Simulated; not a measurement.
# As6Ti8, PBE: a self-consistent calculation at fixed positions

Program: an electronic-structure code (development build), plane waves with its own PAW datasets. The cell is a known structure type with other elements put in, at an estimated volume. It was generated, and needn't be a real material.

## Input

Lengths are in Å, energies in eV and positions fractional. Keys for the starting density, mixing and convergence are left out.

```yaml
crystal:
  lattice:
    - [-3.877441, 3.877441, 3.877441]
    - [3.877441, -3.877441, 3.877441]
    - [3.877441, 3.877441, -3.877441]
  atoms:
    - { symbol: As, position: [0.25, 0.625, 0.375] }
    - { symbol: As, position: [0.375, 0.25, 0.625] }
    - { symbol: As, position: [0.75, 0.875, 0.125] }
    - { symbol: As, position: [0.125, 0.75, 0.875] }
    - { symbol: As, position: [0.625, 0.375, 0.25] }
    - { symbol: As, position: [0.875, 0.125, 0.75] }
    - { symbol: Ti, position: [0.148, 0.148, 0.148] }
    - { symbol: Ti, position: [0.852, 0.5, 0.0] }
    - { symbol: Ti, position: [0.5, 0.0, 0.352] }
    - { symbol: Ti, position: [0.0, 0.852, 0.5] }
    - { symbol: Ti, position: [0.352, 0.5, 0.0] }
    - { symbol: Ti, position: [0.648, 0.648, 0.648] }
    - { symbol: Ti, position: [0.0, 0.352, 0.5] }
    - { symbol: Ti, position: [0.5, 0.0, 0.852] }
kpoints:
  mp_grid: { grid: [4, 4, 4], shift: [0.5, 0.5, 0.5] }
magnetization:
  spin_polarized: false
scf:
  occupations: { method: methfessel_paxton, width: 0.0128 }
  lower_state_search: "off"
hamiltonian:
  pseudopotentials: { kind: paw }
  xc: pbe
basis:
  ecutwfc: 420
```

## Result

- Free energy: -49146.6789 eV per cell, -3510.4771 eV per atom (its zero depends on the PAW datasets)
- Energy extrapolated to zero smearing: -49146.6786 eV per cell
- Valence electrons: 186
- k-points at the start of the run: 6
- Spin: not polarised

Electrons near each atom are the smooth valence density's integral over a sphere (radii in Å: As 1.40, Ti 1.40). The spheres may overlap, only waves up to 11 Å⁻¹ are summed, and the values aren't ionic charges.

| Atom | Electrons |
|---|---|
| As 1 | 14.40 |
| As 2 | 14.40 |
| As 3 | 14.40 |
| As 4 | 14.40 |
| As 5 | 14.40 |
| As 6 | 14.40 |
| Ti 7 | 10.96 |
| Ti 8 | 10.96 |
| Ti 9 | 10.96 |
| Ti 10 | 10.96 |
| Ti 11 | 10.96 |
| Ti 12 | 10.96 |
| Ti 13 | 10.96 |
| Ti 14 | 10.96 |

Long-wave Fourier components of the smooth valence density, as its integral over the cell times exp(-iG·r), in electrons:

| h k l | d, Å | Re | Im |
|---|---|---|---|
| 0 2 -1 | 3.166 | -1.33 | 14.8 |
| 1 1 0 | 3.166 | 1.33 | 14.8 |
| 1 1 -2 | 3.166 | -1.33 | -14.8 |
| 2 0 -1 | 3.166 | 1.33 | -14.8 |
| 0 1 1 | 3.166 | 1.33 | 14.8 |
| 0 1 -2 | 3.166 | 1.33 | 14.8 |
| 1 0 1 | 3.166 | 1.33 | 14.8 |
| 1 0 -2 | 3.166 | -1.33 | -14.8 |
| 1 -2 0 | 3.166 | 1.33 | 14.8 |
| 1 -2 1 | 3.166 | -1.33 | -14.8 |
| 2 -1 0 | 3.166 | -1.33 | 14.8 |
| 2 -1 -1 | 3.166 | -1.33 | 14.8 |
| 0 0 2 | 2.742 | 0.29 | 0.00 |
| 0 2 0 | 2.742 | 0.29 | 0.00 |

This state isn't known to be the ground state.
